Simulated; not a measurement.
# Ru8Tb2Zn2, PBE: a self-consistent calculation at fixed positions

Program: an electronic-structure code (development build), plane waves with its own PAW datasets. The cell is disordered. It was generated, and needn't be a real material.

## Input

Lengths are in Å, energies in eV and positions fractional. Keys for the starting density, mixing and convergence are left out.

```yaml
crystal:
  lattice:
    - [5.973331, -0.255058, -0.308781]
    - [0.712989, 6.133904, -0.343557]
    - [-0.940176, -0.072563, 5.630984]
  atoms:
    - { symbol: Ru, position: [0.193782, 0.664752, 0.504271] }
    - { symbol: Ru, position: [0.565821, 0.18131, 0.339791] }
    - { symbol: Ru, position: [0.208598, 0.588299, 0.063151] }
    - { symbol: Ru, position: [0.936238, 0.954206, 0.666992] }
    - { symbol: Ru, position: [0.188467, 0.161096, 0.468894] }
    - { symbol: Ru, position: [0.625433, 0.363344, 0.780559] }
    - { symbol: Ru, position: [0.409005, 0.902605, 0.008477] }
    - { symbol: Ru, position: [0.121161, 0.211573, 0.008292] }
    - { symbol: Tb, position: [0.62759, 0.623296, 0.392969] }
    - { symbol: Tb, position: [0.879094, 0.905631, 0.140059] }
    - { symbol: Zn, position: [0.982937, 0.432388, 0.67985] }
    - { symbol: Zn, position: [0.53653, 0.976718, 0.664184] }
kpoints:
  mp_grid: { grid: [3, 3, 3], shift: [0.5, 0.5, 0.0] }
magnetization:
  spin_polarized: false
scf:
  occupations: { method: fermi_dirac }
  lower_state_search: "off"
hamiltonian:
  pseudopotentials: { kind: paw }
  xc: pbe
basis:
  ecutwfc: 420
```

## Result

- Free energy: -73537.4084 eV per cell, -6128.1174 eV per atom (its zero depends on the PAW datasets)
- Energy extrapolated to zero smearing: -73536.5817 eV per cell
- Valence electrons: 190
- k-points at the start of the run: 14
- Spin: not polarised

Electrons near each atom are the smooth valence density's integral over a sphere (radii in Å: Ru 1.40, Tb 1.40, Zn 1.40). The spheres may overlap, only waves up to 11 Å⁻¹ are summed, and the values aren't ionic charges.

| Atom | Electrons |
|---|---|
| Ru 1 | 15.13 |
| Ru 2 | 15.24 |
| Ru 3 | 15.31 |
| Ru 4 | 15.30 |
| Ru 5 | 15.22 |
| Ru 6 | 14.94 |
| Ru 7 | 15.34 |
| Ru 8 | 15.38 |
| Tb 9 | 17.21 |
| Tb 10 | 17.26 |
| Zn 11 | 12.04 |
| Zn 12 | 12.14 |

Long-wave Fourier components of the smooth valence density, as its integral over the cell times exp(-iG·r), in electrons:

| h k l | d, Å | Re | Im |
|---|---|---|---|
| 0 1 0 | 6.151 | 16.1 | 0.47 |
| 1 0 0 | 5.837 | 2.96 | -8.94 |
| 0 0 1 | 5.562 | -11.1 | 1.08 |
| 1 0 -1 | 4.528 | 11.6 | -18.2 |
| 1 1 0 | 4.364 | -0.31 | 5.84 |
| 0 1 -1 | 4.282 | -3.98 | 4.16 |
| 1 -1 0 | 4.115 | 1.24 | 5.34 |
| 0 1 1 | 3.985 | 18.7 | -1.23 |
| 1 1 -1 | 3.843 | -8.74 | -1.43 |
| 1 0 1 | 3.662 | 1.97 | -2.32 |
| 1 -1 -1 | 3.478 | -6.34 | 29.6 |
| 1 -1 1 | 3.161 | -1.42 | -4.04 |
| 1 1 1 | 3.132 | 8.98 | 2.27 |
| 0 2 0 | 3.075 | 9.01 | -5.96 |

This state isn't known to be the ground state.
